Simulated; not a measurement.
# Sn2Er2F12, r2SCAN: a self-consistent calculation at fixed positions

Program: an electronic-structure code (development build), plane waves with its own PAW datasets. The cell is a known structure type with other elements put in, then strained and with its atoms displaced. It was generated, and needn't be a real material.

## Input

Lengths are in Å, energies in eV and positions fractional. Keys for the starting density, mixing and convergence are left out.

```yaml
crystal:
  lattice:
    - [6.854051, -0.021716, -0.020798]
    - [-0.017244, 5.52149, 0.002998]
    - [-2.996089, 0.013071, 6.782626]
  atoms:
    - { symbol: Sn, position: [0.752984, 0.015817, 0.260785] }
    - { symbol: Sn, position: [0.234303, 0.961351, 0.749291] }
    - { symbol: Er, position: [0.747212, 0.475791, 0.754644] }
    - { symbol: Er, position: [0.246072, 0.522652, 0.239706] }
    - { symbol: F, position: [0.665266, 0.205449, 0.903033] }
    - { symbol: F, position: [0.82112, 0.206778, 0.585037] }
    - { symbol: F, position: [0.324446, 0.817662, 0.082292] }
    - { symbol: F, position: [0.166157, 0.802407, 0.424012] }
    - { symbol: F, position: [0.921469, 0.695608, 0.027915] }
    - { symbol: F, position: [0.567128, 0.683284, 0.467391] }
    - { symbol: F, position: [0.079107, 0.31966, 0.967575] }
    - { symbol: F, position: [0.425637, 0.323592, 0.538325] }
    - { symbol: F, position: [0.506121, 0.687939, 0.815398] }
    - { symbol: F, position: [0.977916, 0.690625, 0.677303] }
    - { symbol: F, position: [0.49417, 0.317136, 0.191846] }
    - { symbol: F, position: [0.008399, 0.301477, 0.293439] }
kpoints:
  mp_grid: { grid: [3, 3, 3], shift: [0.5, 0.5, 0.5] }
magnetization:
  spin_polarized: false
scf:
  occupations: { method: fermi_dirac }
  lower_state_search: standard
hamiltonian:
  pseudopotentials: { kind: paw }
  xc: r2scan
basis:
  ecutwfc: 500
```

## Result

- Free energy: -45999.9291 eV per cell, -2874.9956 eV per atom (its zero depends on the PAW datasets)
- Energy extrapolated to zero smearing: -45999.5250 eV per cell
- Valence electrons: 156
- k-points at the start of the run: 14
- Spin: not polarised

Electrons near each atom are the smooth valence density's integral over a sphere (radii in Å: Sn 1.40, Er 1.40, F 0.96). The spheres may overlap, only waves up to 11 Å⁻¹ are summed, and the values aren't ionic charges.

| Atom | Electrons |
|---|---|
| Sn 1 | 11.66 |
| Sn 2 | 11.68 |
| Er 3 | 19.94 |
| Er 4 | 19.83 |
| F 5 | 6.70 |
| F 6 | 6.69 |
| F 7 | 6.69 |
| F 8 | 6.67 |
| F 9 | 6.70 |
| F 10 | 6.69 |
| F 11 | 6.71 |
| F 12 | 6.68 |
| F 13 | 6.69 |
| F 14 | 6.71 |
| F 15 | 6.70 |
| F 16 | 6.70 |

Long-wave Fourier components of the smooth valence density, as its integral over the cell times exp(-iG·r), in electrons:

| h k l | d, Å | Re | Im |
|---|---|---|---|
| 0 0 1 | 6.774 | 0.97 | 0.76 |
| 1 0 0 | 6.261 | 0.94 | 0.42 |
| 1 0 -1 | 5.963 | 28.9 | -1.11 |
| 0 1 0 | 5.521 | -26.8 | 1.25 |
| 0 1 1 | 4.282 | -4.88 | -1.36 |
| 0 1 -1 | 4.277 | 1.53 | 0.31 |
| 1 -1 0 | 4.152 | -15.0 | -1.40 |
| 1 1 0 | 4.130 | 19.1 | 0.48 |
| 1 -1 -1 | 4.064 | -57.1 | 1.19 |
| 1 1 -1 | 4.039 | -56.2 | -4.09 |
| 1 0 1 | 3.878 | -21.5 | -2.50 |
| 1 0 -2 | 3.668 | 3.65 | 0.02 |
| 2 0 -1 | 3.421 | -1.98 | 0.45 |
| 0 0 2 | 3.387 | -32.2 | -1.16 |

This state isn't known to be the ground state.
